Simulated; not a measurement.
# Ni4I2Os2, PBE0: a self-consistent calculation at fixed positions

Program: an electronic-structure code (development build), plane waves with its own PAW datasets. The cell is a known structure type with other elements put in, at an estimated volume. It was generated, and needn't be a real material.

## Input

Lengths are in Å, energies in eV and positions fractional. Keys for the starting density, mixing and convergence are left out.

```yaml
crystal:
  lattice:
    - [6.45133, 0.0, 0.0]
    - [0.0, 3.956375, 0.0]
    - [3.5e-05, 0.0, 6.670497]
  atoms:
    - { symbol: Ni, position: [0.53302, 0.0, 0.74363] }
    - { symbol: Ni, position: [0.99824, 0.5, 0.75634] }
    - { symbol: Ni, position: [0.53302, 0.0, 0.25638] }
    - { symbol: Ni, position: [0.99824, 0.5, 0.24366] }
    - { symbol: I, position: [0.17386, 0.0, 0.5] }
    - { symbol: I, position: [0.357, 0.5, 0.0] }
    - { symbol: Os, position: [0.68091, 0.5, 0.5] }
    - { symbol: Os, position: [0.85072, 0.0, 0.0] }
kpoints:
  mp_grid: { grid: [2, 3, 2], shift: [0, 0, 0] }
magnetization:
  spin_polarized: false
scf:
  occupations: { method: fermi_dirac }
hamiltonian:
  pseudopotentials: { kind: paw }
  xc: pbe0
basis:
  ecutwfc: 420
```

## Result

The hybrid ran on the mesh above. Its free energy and density were then corrected to a 3×5×3 mesh, by adding the change that a PBE run showed between the two meshes.

- Free energy: -61139.0684 eV per cell, -7642.3836 eV per atom (its zero depends on the PAW datasets)
- Valence electrons: 138
- k-points at the start of the run: 8
- Spin: not polarised

Electrons near each atom are the smooth valence density's integral over a sphere (radii in Å: Ni 1.38, I 1.40, Os 1.40). The spheres may overlap, only waves up to 11 Å⁻¹ are summed, and the values aren't ionic charges.

| Atom | Electrons |
|---|---|
| Ni 1 | 17.34 |
| Ni 2 | 17.35 |
| Ni 3 | 17.34 |
| Ni 4 | 17.35 |
| I 5 | 15.01 |
| I 6 | 15.01 |
| Os 7 | 14.36 |
| Os 8 | 14.36 |

Long-wave Fourier components of the smooth valence density, as its integral over the cell times exp(-iG·r), in electrons:

| h k l | d, Å | Re | Im |
|---|---|---|---|
| 1 0 0 | 6.451 | 0.72 | 6.67 |
| 1 0 1 | 4.637 | 0.71 | -0.10 |
| 1 0 -1 | 4.637 | 0.71 | -0.10 |
| 0 1 1 | 3.403 | -4.28 | 0.00 |
| 0 1 -1 | 3.403 | -4.28 | 0.00 |
| 1 1 0 | 3.373 | -34.6 | 3.42 |
| 1 -1 0 | 3.373 | -34.6 | 3.42 |
| 0 0 2 | 3.335 | -15.2 | 0.00 |
| 2 0 0 | 3.226 | 36.0 | -7.16 |
| 1 1 1 | 3.010 | 3.16 | 32.1 |
| 1 -1 1 | 3.010 | 3.16 | 32.1 |
| 1 1 -1 | 3.010 | 3.16 | 32.1 |
| 1 -1 -1 | 3.010 | 3.16 | 32.1 |
| 1 0 2 | 2.963 | -0.70 | -7.48 |

This state isn't known to be the ground state.
